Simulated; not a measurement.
# Y3Ag3Mg3, PBE: a self-consistent calculation at fixed positions

Program: an electronic-structure code (development build), plane waves with its own PAW datasets. The cell is strained, with displaced atoms. It was generated, and needn't be a real material.

## Input

Lengths are in Å, energies in eV and positions fractional. Keys for the starting density, mixing and convergence are left out.

```yaml
crystal:
  lattice:
    - [3.883804, 6.772504, 0.007725]
    - [-3.799091, 6.723595, -0.029487]
    - [0.0201, -0.006786, 4.127461]
  atoms:
    - { symbol: "Y", position: [0.58458, 0.400619, 0.559703] }
    - { symbol: "Y", position: [0.381554, 0.022708, 0.500487] }
    - { symbol: "Y", position: [0.993664, 0.60963, 0.472957] }
    - { symbol: Ag, position: [0.325969, 0.297331, 0.998775] }
    - { symbol: Ag, position: [0.663229, 0.692737, 0.023052] }
    - { symbol: Ag, position: [0.996482, 0.996742, 0.498607] }
    - { symbol: Mg, position: [0.261186, 0.717917, 0.025649] }
    - { symbol: Mg, position: [0.719247, 0.974427, 0.048908] }
    - { symbol: Mg, position: [0.978492, 0.272186, 0.984275] }
kpoints:
  mp_grid: { grid: [3, 3, 4], shift: [0.0, 0.5, 0.0] }
magnetization:
  spin_polarized: false
scf:
  occupations: { method: gaussian, width: 0.1197 }
  lower_state_search: "off"
hamiltonian:
  pseudopotentials: { kind: paw }
  xc: pbe
basis:
  ecutwfc: 420
```

## Result

- Free energy: -40090.7142 eV per cell, -4454.5238 eV per atom (its zero depends on the PAW datasets)
- Energy extrapolated to zero smearing: -40090.6830 eV per cell
- Valence electrons: 120
- k-points at the start of the run: 19
- Spin: not polarised

Electrons near each atom are the smooth valence density's integral over a sphere (radii in Å: Y 1.40, Ag 1.40, Mg 1.40). The spheres may overlap, only waves up to 11 Å⁻¹ are summed, and the values aren't ionic charges.

| Atom | Electrons |
|---|---|
| Y 1 | 8.75 |
| Y 2 | 8.85 |
| Y 3 | 8.81 |
| Ag 4 | 18.21 |
| Ag 5 | 18.19 |
| Ag 6 | 18.12 |
| Mg 7 | 8.96 |
| Mg 8 | 9.13 |
| Mg 9 | 8.97 |

Long-wave Fourier components of the smooth valence density, as its integral over the cell times exp(-iG·r), in electrons:

| h k l | d, Å | Re | Im |
|---|---|---|---|
| 1 1 0 | 6.748 | -5.73 | 1.08 |
| 1 0 0 | 6.713 | 1.55 | -0.30 |
| 0 1 0 | 6.640 | 6.67 | 0.55 |
| 0 0 1 | 4.127 | 18.1 | -3.75 |
| 2 1 0 | 3.904 | 28.1 | -2.83 |
| 1 2 0 | 3.861 | 17.8 | 5.18 |
| 1 -1 0 | 3.841 | 27.1 | 2.04 |
| 1 0 1 | 3.527 | -17.0 | -0.04 |
| 1 1 -1 | 3.526 | -25.4 | -5.90 |
| 0 1 -1 | 3.521 | -21.5 | 3.27 |
| 1 1 1 | 3.516 | -21.6 | 1.49 |
| 1 0 -1 | 3.505 | -20.3 | 1.62 |
| 0 1 1 | 3.490 | -8.83 | -1.90 |
| 2 2 0 | 3.374 | 14.3 | -1.16 |

This state isn't known to be the ground state.
